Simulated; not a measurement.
# Be2K2F8Pb, PBE: a self-consistent calculation at fixed positions

Program: an electronic-structure code (development build), plane waves with its own PAW datasets. The cell is strained, with displaced atoms. It was generated, and needn't be a real material.

## Input

Lengths are in Å, energies in eV and positions fractional. Keys for the starting density, mixing and convergence are left out.

```yaml
crystal:
  lattice:
    - [5.529464, -0.031989, 0.026892]
    - [-2.792435, 4.898564, -0.051422]
    - [-2.740279, 1.588583, 6.987064]
  atoms:
    - { symbol: Be, position: [0.409429, 0.598953, 0.22142] }
    - { symbol: Be, position: [0.595851, 0.399884, 0.785556] }
    - { symbol: K, position: [0.209275, 0.798734, 0.611308] }
    - { symbol: K, position: [0.773821, 0.19581, 0.376804] }
    - { symbol: F, position: [0.328577, 0.665492, 0.982765] }
    - { symbol: F, position: [0.658451, 0.330163, 0.009938] }
    - { symbol: Pb, position: [0.008169, 0.01531, 0.003332] }
    - { symbol: F, position: [0.27623, 0.725833, 0.291829] }
    - { symbol: F, position: [0.274103, 0.262366, 0.286917] }
    - { symbol: F, position: [0.727197, 0.731294, 0.290708] }
    - { symbol: F, position: [0.714728, 0.26927, 0.707507] }
    - { symbol: F, position: [0.248666, 0.277061, 0.708954] }
    - { symbol: F, position: [0.707047, 0.736536, 0.69846] }
kpoints:
  mp_grid: { grid: [4, 4, 3], shift: [0.5, 0.0, 0.0] }
magnetization:
  spin_polarized: false
scf:
  occupations: { method: fermi_dirac }
  lower_state_search: "off"
hamiltonian:
  pseudopotentials: { kind: paw }
  xc: pbe
basis:
  ecutwfc: 420
```

## Result

- Free energy: -21650.4511 eV per cell, -1665.4193 eV per atom (its zero depends on the PAW datasets)
- Energy extrapolated to zero smearing: -21650.4511 eV per cell
- Valence electrons: 92
- k-points at the start of the run: 24
- Spin: not polarised

Electrons near each atom are the smooth valence density's integral over a sphere (radii in Å: Be 1.31, K 1.40, F 0.96, Pb 1.40). The spheres may overlap, only waves up to 11 Å⁻¹ are summed, and the values aren't ionic charges.

| Atom | Electrons |
|---|---|
| Be 1 | 5.34 |
| Be 2 | 4.99 |
| K 3 | 7.83 |
| K 4 | 7.84 |
| F 5 | 6.71 |
| F 6 | 6.74 |
| Pb 7 | 11.61 |
| F 8 | 6.75 |
| F 9 | 6.74 |
| F 10 | 6.77 |
| F 11 | 6.75 |
| F 12 | 6.73 |
| F 13 | 6.73 |

Long-wave Fourier components of the smooth valence density, as its integral over the cell times exp(-iG·r), in electrons:

| h k l | d, Å | Re | Im |
|---|---|---|---|
| 0 0 1 | 7.012 | 3.77 | -0.52 |
| 0 1 0 | 4.772 | 1.83 | -0.94 |
| 1 -1 -1 | 4.696 | 2.11 | 0.35 |
| 1 0 0 | 4.669 | -1.41 | -0.92 |
| 1 -1 0 | 4.420 | 6.03 | 1.72 |
| 0 1 1 | 4.402 | 5.21 | -2.73 |
| 1 0 -1 | 4.357 | 5.84 | -1.00 |
| 0 1 -1 | 3.606 | -3.02 | -1.07 |
| 1 0 1 | 3.542 | -1.18 | -0.92 |
| 1 -1 -2 | 3.531 | -1.57 | 0.04 |
| 0 0 2 | 3.506 | -10.5 | -0.69 |
| 1 -1 1 | 3.199 | 11.0 | -0.14 |
| 0 1 2 | 3.163 | 10.1 | 0.06 |
| 1 0 -2 | 3.159 | 10.6 | 0.26 |

This state isn't known to be the ground state.
